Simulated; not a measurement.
# Ag2Ru2Se4, PBE: a self-consistent calculation at fixed positions

Program: an electronic-structure code (development build), plane waves with its own PAW datasets. The cell is a known structure type with other elements put in, at an estimated volume. It was generated, and needn't be a real material.

## Input

Lengths are in Å, energies in eV and positions fractional. Keys for the starting density, mixing and convergence are left out.

```yaml
crystal:
  lattice:
    - [0.0, 5.9159, 0.0]
    - [5.9159, 0.0, 0.0]
    - [2.95795, 2.95795, -5.372302]
  atoms:
    - { symbol: Ag, position: [0.0, 0.0, 0.0] }
    - { symbol: Ag, position: [0.75, 0.25, 0.5] }
    - { symbol: Ru, position: [0.5, 0.5, 0.0] }
    - { symbol: Ru, position: [0.25, 0.75, 0.5] }
    - { symbol: Se, position: [0.375, 0.4133, 0.75] }
    - { symbol: Se, position: [0.5867, 0.125, 0.25] }
    - { symbol: Se, position: [0.875, 0.8367, 0.75] }
    - { symbol: Se, position: [0.1633, 0.625, 0.25] }
kpoints:
  mp_grid: { grid: [4, 4, 4], shift: [0.0, 0.0, 0.0] }
magnetization:
  spin_polarized: false
scf:
  occupations: { method: methfessel_paxton, width: 0.0682 }
  lower_state_search: "off"
hamiltonian:
  pseudopotentials: { kind: paw }
  xc: pbe
basis:
  ecutwfc: 420
```

## Result

- Free energy: -48814.3241 eV per cell, -6101.7905 eV per atom (its zero depends on the PAW datasets)
- Energy extrapolated to zero smearing: -48814.3242 eV per cell
- Valence electrons: 134
- k-points at the start of the run: 13
- Spin: not polarised

Electrons near each atom are the smooth valence density's integral over a sphere (radii in Å: Ag 1.40, Ru 1.40, Se 1.40). The spheres may overlap, only waves up to 11 Å⁻¹ are summed, and the values aren't ionic charges.

| Atom | Electrons |
|---|---|
| Ag 1 | 18.07 |
| Ag 2 | 18.07 |
| Ru 3 | 15.30 |
| Ru 4 | 15.30 |
| Se 5 | 15.24 |
| Se 6 | 15.24 |
| Se 7 | 15.24 |
| Se 8 | 15.24 |

Long-wave Fourier components of the smooth valence density, as its integral over the cell times exp(-iG·r), in electrons:

| h k l | d, Å | Re | Im |
|---|---|---|---|
| 0 1 0 | 5.182 | -1.62 | 1.62 |
| 0 1 1 | 5.182 | -1.62 | -1.62 |
| 1 0 0 | 5.182 | -1.62 | -1.62 |
| 1 0 1 | 5.182 | -1.62 | 1.62 |
| 1 1 0 | 3.301 | 47.7 | 44.6 |
| 1 1 2 | 3.301 | 47.7 | -44.6 |
| 1 -1 1 | 3.301 | 47.7 | 44.6 |
| 1 -1 -1 | 3.301 | 47.7 | -44.6 |
| 0 1 2 | 3.064 | 6.73 | -6.73 |
| 0 1 -1 | 3.064 | 6.73 | 6.73 |
| 1 0 2 | 3.064 | 6.73 | 6.73 |
| 1 0 -1 | 3.064 | 6.73 | -6.73 |
| 0 2 1 | 2.958 | 3.51 | 0.00 |
| 2 0 1 | 2.958 | 3.51 | 0.00 |

This state isn't known to be the ground state.
